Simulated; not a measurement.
# Si9Rb3, a composed functional: a self-consistent calculation at fixed positions

Program: an electronic-structure code (development build), plane waves with its own PAW datasets. The cell is a known structure type with other elements put in, at an estimated volume. It was generated, and needn't be a real material.

## Input

Lengths are in Å, energies in eV and positions fractional. Keys for the starting density, mixing and convergence are left out.

```yaml
crystal:
  lattice:
    - [0.0, 6.379829, 0.0]
    - [6.379829, 0.0, 0.0]
    - [3.189914, 3.189914, -7.606092]
  atoms:
    - { symbol: Si, position: [0.6084, 0.305, 0.7832] }
    - { symbol: Si, position: [0.695, 0.3916, 0.2168] }
    - { symbol: Si, position: [0.6084, 0.9118, 0.7832] }
    - { symbol: Si, position: [0.0882, 0.3916, 0.2168] }
    - { symbol: Si, position: [0.5, 0.5, 0.0] }
    - { symbol: Si, position: [0.7792, 0.5726, 0.4416] }
    - { symbol: Si, position: [0.4274, 0.2208, 0.5584] }
    - { symbol: Si, position: [0.7792, 0.9858, 0.4416] }
    - { symbol: Si, position: [0.0142, 0.2208, 0.5584] }
    - { symbol: Rb, position: [0.1278, 0.6278, 0.7444] }
    - { symbol: Rb, position: [0.3722, 0.8722, 0.2556] }
    - { symbol: Rb, position: [0.0, 0.0, 0.0] }
kpoints:
  mp_grid: { grid: [3, 3, 3], shift: [0.0, 0.0, 0.5] }
magnetization:
  spin_polarized: false
scf:
  occupations: { method: fermi_dirac }
  lower_state_search: "off"
hamiltonian:
  pseudopotentials: { kind: paw }
  xc: { exchange: b88, correlation: lyp }
basis:
  ecutwfc: 420
```

## Result

- Free energy: -15588.8702 eV per cell, -1299.0725 eV per atom (its zero depends on the PAW datasets)
- Energy extrapolated to zero smearing: -15588.7503 eV per cell
- Valence electrons: 63
- k-points at the start of the run: 6
- Spin: not polarised

Electrons near each atom are the smooth valence density's integral over a sphere (radii in Å: Si 1.40, Rb 1.40). The spheres may overlap, only waves up to 11 Å⁻¹ are summed, and the values aren't ionic charges.

| Atom | Electrons |
|---|---|
| Si 1 | 3.16 |
| Si 2 | 3.16 |
| Si 3 | 3.16 |
| Si 4 | 3.16 |
| Si 5 | 3.21 |
| Si 6 | 3.08 |
| Si 7 | 3.08 |
| Si 8 | 3.08 |
| Si 9 | 3.08 |
| Rb 10 | 7.48 |
| Rb 11 | 7.48 |
| Rb 12 | 7.48 |

Long-wave Fourier components of the smooth valence density, as its integral over the cell times exp(-iG·r), in electrons:

| h k l | d, Å | Re | Im |
|---|---|---|---|
| 0 0 1 | 7.606 | 0.82 | 0.00 |
| 0 1 0 | 5.883 | 2.40 | 1.09 |
| 0 1 1 | 5.883 | 2.40 | -1.09 |
| 1 0 0 | 5.883 | 2.40 | -1.09 |
| 1 0 1 | 5.883 | 2.40 | 1.09 |
| 1 1 1 | 4.511 | -4.20 | 0.00 |
| 1 -1 0 | 4.511 | -4.20 | 0.00 |
| 0 1 2 | 3.970 | 2.13 | -5.14 |
| 0 1 -1 | 3.970 | 2.13 | 5.14 |
| 1 0 2 | 3.970 | 2.13 | 5.14 |
| 1 0 -1 | 3.970 | 2.13 | -5.14 |
| 1 1 2 | 3.880 | 5.22 | 0.00 |
| 1 1 0 | 3.880 | 5.22 | 0.00 |
| 1 -1 1 | 3.880 | 5.22 | 0.00 |

This state isn't known to be the ground state.
